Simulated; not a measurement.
# Ti2N2Br2, PBE: a self-consistent calculation at fixed positions

Program: an electronic-structure code (development build), plane waves with its own PAW datasets. The cell is strained, with displaced atoms. It was generated, and needn't be a real material.

## Input

Lengths are in Å, energies in eV and positions fractional. Keys for the starting density, mixing and convergence are left out.

```yaml
crystal:
  lattice:
    - [3.878741, -0.011937, 0.011385]
    - [-0.01018, 3.26123, -0.023588]
    - [0.024156, -0.058684, 7.909831]
  atoms:
    - { symbol: Ti, position: [0.954117, 0.507843, 0.096025] }
    - { symbol: Ti, position: [0.485125, 0.039449, 0.915282] }
    - { symbol: "N", position: [0.97975, 0.973554, 0.929996] }
    - { symbol: "N", position: [0.508909, 0.516066, 0.060224] }
    - { symbol: Br, position: [0.984325, 0.052495, 0.328886] }
    - { symbol: Br, position: [0.514386, 0.488478, 0.659965] }
kpoints:
  mp_grid: { grid: [5, 6, 3], shift: [0.5, 0.5, 0.0] }
magnetization:
  spin_polarized: false
scf:
  occupations: { method: fermi_dirac }
  lower_state_search: "off"
hamiltonian:
  pseudopotentials: { kind: paw }
  xc: pbe
basis:
  ecutwfc: 420
```

## Result

- Free energy: -11340.9529 eV per cell, -1890.1588 eV per atom (its zero depends on the PAW datasets)
- Energy extrapolated to zero smearing: -11340.9528 eV per cell
- Valence electrons: 48
- k-points at the start of the run: 45
- Spin: not polarised

Electrons near each atom are the smooth valence density's integral over a sphere (radii in Å: Ti 1.40, N 1.02, Br 1.40). The spheres may overlap, only waves up to 11 Å⁻¹ are summed, and the values aren't ionic charges.

| Atom | Electrons |
|---|---|
| Ti 1 | 11.96 |
| Ti 2 | 11.82 |
| N 3 | 4.98 |
| N 4 | 5.14 |
| Br 5 | 6.20 |
| Br 6 | 6.12 |

Long-wave Fourier components of the smooth valence density, as the integral over the cell of the density times exp(-iG·r), in electrons:

| h k l | d, Å | Re | Im |
|---|---|---|---|
| 0 0 1 | 7.909 | 20.9 | -0.56 |
| 0 0 2 | 3.954 | 8.69 | -0.52 |
| 1 0 0 | 3.879 | -0.32 | 3.19 |
| 1 0 1 | 3.491 | 1.17 | -9.97 |
| 1 0 -1 | 3.474 | -2.02 | 13.1 |
| 0 1 0 | 3.261 | -0.45 | -1.88 |
| 0 1 -1 | 3.030 | -0.11 | -5.37 |
| 0 1 1 | 2.999 | 0.54 | 5.66 |
| 1 0 2 | 2.777 | 0.61 | -2.59 |
| 1 0 -2 | 2.761 | -3.74 | 3.75 |
| 0 0 3 | 2.636 | 4.81 | 0.83 |
| 0 1 -2 | 2.534 | -1.61 | -18.4 |
| 1 -1 0 | 2.504 | -2.23 | -3.65 |
| 0 1 2 | 2.498 | 2.05 | 18.7 |

This state isn't known to be the ground state.
